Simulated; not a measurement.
# O6Sr2CuSe, r2SCAN: a self-consistent calculation at fixed positions

Program: an electronic-structure code (development build), plane waves with its own PAW datasets. The cell is a known structure type with other elements put in, at an estimated volume. It was generated, and needn't be a real material.

## Input

Lengths are in Å, energies in eV and positions fractional. Keys for the starting density, mixing and convergence are left out.

```yaml
crystal:
  lattice:
    - [0.0, 5.326327, 0.0]
    - [5.326327, 0.0, 0.0]
    - [2.663164, 2.663164, -4.151766]
  atoms:
    - { symbol: O, position: [0.206, 0.297, 0.0] }
    - { symbol: O, position: [0.297, 0.794, 0.0] }
    - { symbol: O, position: [0.794, 0.703, 0.0] }
    - { symbol: O, position: [0.703, 0.206, 0.0] }
    - { symbol: O, position: [0.28, 0.28, 0.44] }
    - { symbol: O, position: [0.72, 0.72, 0.56] }
    - { symbol: Sr, position: [0.75, 0.25, 0.5] }
    - { symbol: Sr, position: [0.25, 0.75, 0.5] }
    - { symbol: Cu, position: [0.0, 0.0, 0.0] }
    - { symbol: Se, position: [0.5, 0.5, 0.0] }
kpoints:
  mp_grid: { grid: [4, 4, 4], shift: [0.0, 0.0, 0.0] }
magnetization:
  spin_polarized: false
scf:
  occupations: { method: fermi_dirac, width: 0.0402 }
  lower_state_search: "off"
hamiltonian:
  pseudopotentials: { kind: paw }
  xc: r2scan
basis:
  ecutwfc: 500
```

## Result

- Free energy: -22633.0449 eV per cell, -2263.3045 eV per atom (its zero depends on the PAW datasets)
- Energy extrapolated to zero smearing: -22633.0350 eV per cell
- Valence electrons: 91
- k-points at the start of the run: 14
- Spin: not polarised

Electrons near each atom are the smooth valence density's integral over a sphere (radii in Å: O 0.95, Sr 1.40, Cu 1.40, Se 1.40). The spheres may overlap, only waves up to 11 Å⁻¹ are summed, and the values aren't ionic charges.

| Atom | Electrons |
|---|---|
| O 1 | 5.72 |
| O 2 | 5.72 |
| O 3 | 5.72 |
| O 4 | 5.72 |
| O 5 | 5.73 |
| O 6 | 5.73 |
| Sr 7 | 8.04 |
| Sr 8 | 8.04 |
| Cu 9 | 19.16 |
| Se 10 | 16.59 |

Long-wave Fourier components of the smooth valence density, as its integral over the cell times exp(-iG·r), in electrons:

| h k l | d, Å | Re | Im |
|---|---|---|---|
| 0 1 1 | 4.483 | 1.49 | 0.00 |
| 1 0 1 | 4.483 | 1.49 | 0.00 |
| 0 1 0 | 4.483 | 1.49 | 0.00 |
| 1 0 0 | 4.483 | 1.49 | 0.00 |
| 0 0 1 | 4.152 | 27.0 | 0.00 |
| 1 1 1 | 3.766 | 24.3 | 0.00 |
| 1 -1 0 | 3.766 | 24.3 | 0.00 |
| 1 1 2 | 2.789 | 23.0 | 0.00 |
| 1 -1 1 | 2.789 | 23.0 | 0.00 |
| 1 -1 -1 | 2.789 | 23.0 | 0.00 |
| 1 1 0 | 2.789 | 23.0 | 0.00 |
| 0 2 1 | 2.663 | 25.7 | 0.00 |
| 2 0 1 | 2.663 | 25.7 | 0.00 |
| 0 1 2 | 2.456 | 7.88 | 0.00 |

This state isn't known to be the ground state.
